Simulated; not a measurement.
# Zn18O17, PBE: a self-consistent calculation at fixed positions

Program: an electronic-structure code (development build), plane waves with its own PAW datasets. The cell is a crystal's, with a point defect. It was generated, and needn't be a real material.

## Input

Lengths are in Å, energies in eV and positions fractional. Keys for the starting density, mixing and convergence are left out.

```yaml
crystal:
  lattice:
    - [9.69636041, 0.0, 0.0]
    - [-4.8481802, 8.39729444, 0.0]
    - [0.0, 0.0, 5.21987402]
  atoms:
    - { symbol: Zn, position: [0.111111111, 0.888888889, 0.0] }
    - { symbol: Zn, position: [0.111111111, 0.222222222, 0.0] }
    - { symbol: Zn, position: [0.111251887, 0.555625943, 7.6652e-05], spin: 0.25 }
    - { symbol: Zn, position: [0.444444444, 0.888888889, 0.0] }
    - { symbol: Zn, position: [0.444444444, 0.222222222, 0.0] }
    - { symbol: Zn, position: [0.444444444, 0.555555556, 0.0] }
    - { symbol: Zn, position: [0.777777778, 0.888888889, 0.0] }
    - { symbol: Zn, position: [0.77770739, 0.222081447, 7.6652e-05], spin: 0.25 }
    - { symbol: Zn, position: [0.77770739, 0.555625943, 7.6652e-05], spin: 0.25 }
    - { symbol: Zn, position: [0.222222222, 0.777777778, 0.5] }
    - { symbol: Zn, position: [0.222222222, 0.111111111, 0.5] }
    - { symbol: Zn, position: [0.222222222, 0.444444444, 0.5] }
    - { symbol: Zn, position: [0.555555556, 0.777777778, 0.5] }
    - { symbol: Zn, position: [0.555555556, 0.111111111, 0.5] }
    - { symbol: Zn, position: [0.555555556, 0.444444444, 0.5] }
    - { symbol: Zn, position: [0.888888889, 0.777777778, 0.5] }
    - { symbol: Zn, position: [0.888888889, 0.111111111, 0.5] }
    - { symbol: Zn, position: [0.888888889, 0.444444444, 0.499760912], spin: 0.25 }
    - { symbol: O, position: [0.111111111, 0.888888889, 0.379] }
    - { symbol: O, position: [0.111111111, 0.222222222, 0.379] }
    - { symbol: O, position: [0.111111111, 0.555555556, 0.379] }
    - { symbol: O, position: [0.444444444, 0.888888889, 0.379] }
    - { symbol: O, position: [0.444444444, 0.222222222, 0.379] }
    - { symbol: O, position: [0.444444444, 0.555555556, 0.379] }
    - { symbol: O, position: [0.777777778, 0.888888889, 0.379] }
    - { symbol: O, position: [0.777777778, 0.222222222, 0.379] }
    - { symbol: O, position: [0.777777778, 0.555555556, 0.379] }
    - { symbol: O, position: [0.222222222, 0.777777778, 0.879] }
    - { symbol: O, position: [0.222222222, 0.111111111, 0.879] }
    - { symbol: O, position: [0.222222222, 0.444444444, 0.879] }
    - { symbol: O, position: [0.555555556, 0.777777778, 0.879] }
    - { symbol: O, position: [0.555555556, 0.111111111, 0.879] }
    - { symbol: O, position: [0.555555556, 0.444444444, 0.879] }
    - { symbol: O, position: [0.888888889, 0.777777778, 0.879] }
    - { symbol: O, position: [0.888888889, 0.111111111, 0.879] }
kpoints:
  mp_grid: { grid: [2, 2, 4], shift: [0.0, 0.0, 0.5] }
magnetization:
  spin_polarized: true
scf:
  occupations: { method: fermi_dirac }
hamiltonian:
  pseudopotentials: { kind: paw }
  xc: pbe
basis:
  ecutwfc: 420
total_charge: 1
```

## Result

- Free energy: -69401.9459 eV per cell, -1982.9127 eV per atom (its zero depends on the PAW datasets)
- Energy extrapolated to zero smearing: -69401.8848 eV per cell
- Valence electrons: 317
- k-points at the start of the run: 4
- Spin: collinear, with every site's spin moment under 0.01 μB

Electrons near each atom are the smooth valence density's integral over a sphere (radii in Å: Zn 1.40, O 0.95). The spheres may overlap, only waves up to 11 Å⁻¹ are summed, and the values aren't ionic charges.

| Atom | Electrons |
|---|---|
| Zn 1 | 11.86 |
| Zn 2 | 11.86 |
| Zn 3 | 11.57 |
| Zn 4 | 11.85 |
| Zn 5 | 11.86 |
| Zn 6 | 11.85 |
| Zn 7 | 11.85 |
| Zn 8 | 11.57 |
| Zn 9 | 11.57 |
| Zn 10 | 11.86 |
| Zn 11 | 11.86 |
| Zn 12 | 11.86 |
| Zn 13 | 11.86 |
| Zn 14 | 11.86 |
| Zn 15 | 11.86 |
| Zn 16 | 11.86 |
| Zn 17 | 11.86 |
| Zn 18 | 11.59 |
| O 19 | 5.72 |
| O 20 | 5.72 |
| O 21 | 5.70 |
| O 22 | 5.72 |
| O 23 | 5.72 |
| O 24 | 5.72 |
| O 25 | 5.72 |
| O 26 | 5.70 |
| O 27 | 5.70 |
| O 28 | 5.71 |
| O 29 | 5.72 |
| O 30 | 5.71 |
| O 31 | 5.72 |
| O 32 | 5.71 |
| O 33 | 5.71 |
| O 34 | 5.71 |
| O 35 | 5.71 |

Long-wave Fourier components of the smooth valence density, as its integral over the cell times exp(-iG·r), in electrons:

| h k l | d, Å | Re | Im |
|---|---|---|---|
| 0 1 0 | 8.397 | 5.59 | 2.02 |
| 1 0 0 | 8.397 | -4.54 | -3.83 |
| 1 -1 0 | 8.397 | 5.59 | 2.02 |
| 0 0 1 | 5.220 | -4.10 | -3.87 |
| 1 1 0 | 4.848 | 2.72 | 4.72 |
| 1 -2 0 | 4.848 | -5.45 | 0.00 |
| 2 -1 0 | 4.848 | 2.72 | 4.72 |
| 0 1 1 | 4.433 | 2.36 | 4.76 |
| 0 1 -1 | 4.433 | 4.89 | -2.12 |
| 1 0 1 | 4.433 | -0.61 | -5.30 |
| 1 0 -1 | 4.433 | -5.30 | 0.33 |
| 1 -1 1 | 4.433 | 2.36 | 4.76 |
| 1 -1 -1 | 4.433 | 4.89 | -2.12 |
| 0 2 0 | 4.199 | -4.14 | -3.32 |

This state isn't known to be the ground state.
